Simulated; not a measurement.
# YbTl2, r2SCAN: a self-consistent calculation at fixed positions

Program: an electronic-structure code (development build), plane waves with its own PAW datasets. The cell is a known structure type with other elements put in, then strained and with its atoms displaced. It was generated, and needn't be a real material.

## Input

Lengths are in Å, energies in eV and positions fractional. Keys for the starting density, mixing and convergence are left out.

```yaml
crystal:
  lattice:
    - [0.00563, 4.634734, -4.4e-05]
    - [4.635846, 0.00563, -0.000548]
    - [2.32139, 2.320234, -5.505999]
  atoms:
    - { symbol: Yb, position: [0.035795, 0.04519, 0.963152] }
    - { symbol: Tl, position: [0.767319, 0.271457, 0.498454] }
    - { symbol: Tl, position: [0.225044, 0.736046, 0.510732] }
kpoints:
  mp_grid: { grid: [4, 4, 3], shift: [0.5, 0.5, 0.0] }
magnetization:
  spin_polarized: false
scf:
  occupations: { method: fermi_dirac }
  lower_state_search: standard
hamiltonian:
  pseudopotentials: { kind: paw }
  xc: r2scan
basis:
  ecutwfc: 500
```

## Result

- Free energy: -36722.8425 eV per cell, -12240.9475 eV per atom (its zero depends on the PAW datasets)
- Energy extrapolated to zero smearing: -36722.7635 eV per cell
- Valence electrons: 50
- k-points at the start of the run: 24
- Spin: not polarised

Electrons near each atom are the smooth valence density's integral over a sphere (radii in Å: Yb 1.40, Tl 1.40). The spheres may overlap, only waves up to 11 Å⁻¹ are summed, and the values aren't ionic charges.

| Atom | Electrons |
|---|---|
| Yb 1 | 21.89 |
| Tl 2 | 11.27 |
| Tl 3 | 11.28 |

Long-wave Fourier components of the smooth valence density, as its integral over the cell times exp(-iG·r), in electrons:

| h k l | d, Å | Re | Im |
|---|---|---|---|
| 0 0 1 | 5.506 | -0.92 | 5.41 |
| 0 1 1 | 4.273 | 20.6 | -1.07 |
| 0 1 0 | 4.272 | 16.4 | -5.38 |
| 1 0 1 | 4.272 | 17.5 | 0.14 |
| 1 0 0 | 4.272 | 21.2 | -4.26 |
| 1 1 1 | 3.282 | 1.87 | -4.33 |
| 1 -1 0 | 3.274 | 2.21 | 0.30 |
| 0 1 2 | 2.878 | 15.4 | 2.93 |
| 1 0 2 | 2.877 | 16.3 | 3.79 |
| 1 0 -1 | 2.877 | 12.2 | -7.19 |
| 0 1 -1 | 2.877 | 15.9 | -7.89 |
| 1 1 2 | 2.819 | 28.5 | -1.48 |
| 1 1 0 | 2.819 | 26.4 | -7.71 |
| 1 -1 -1 | 2.814 | 28.4 | -1.72 |

This state isn't known to be the ground state.
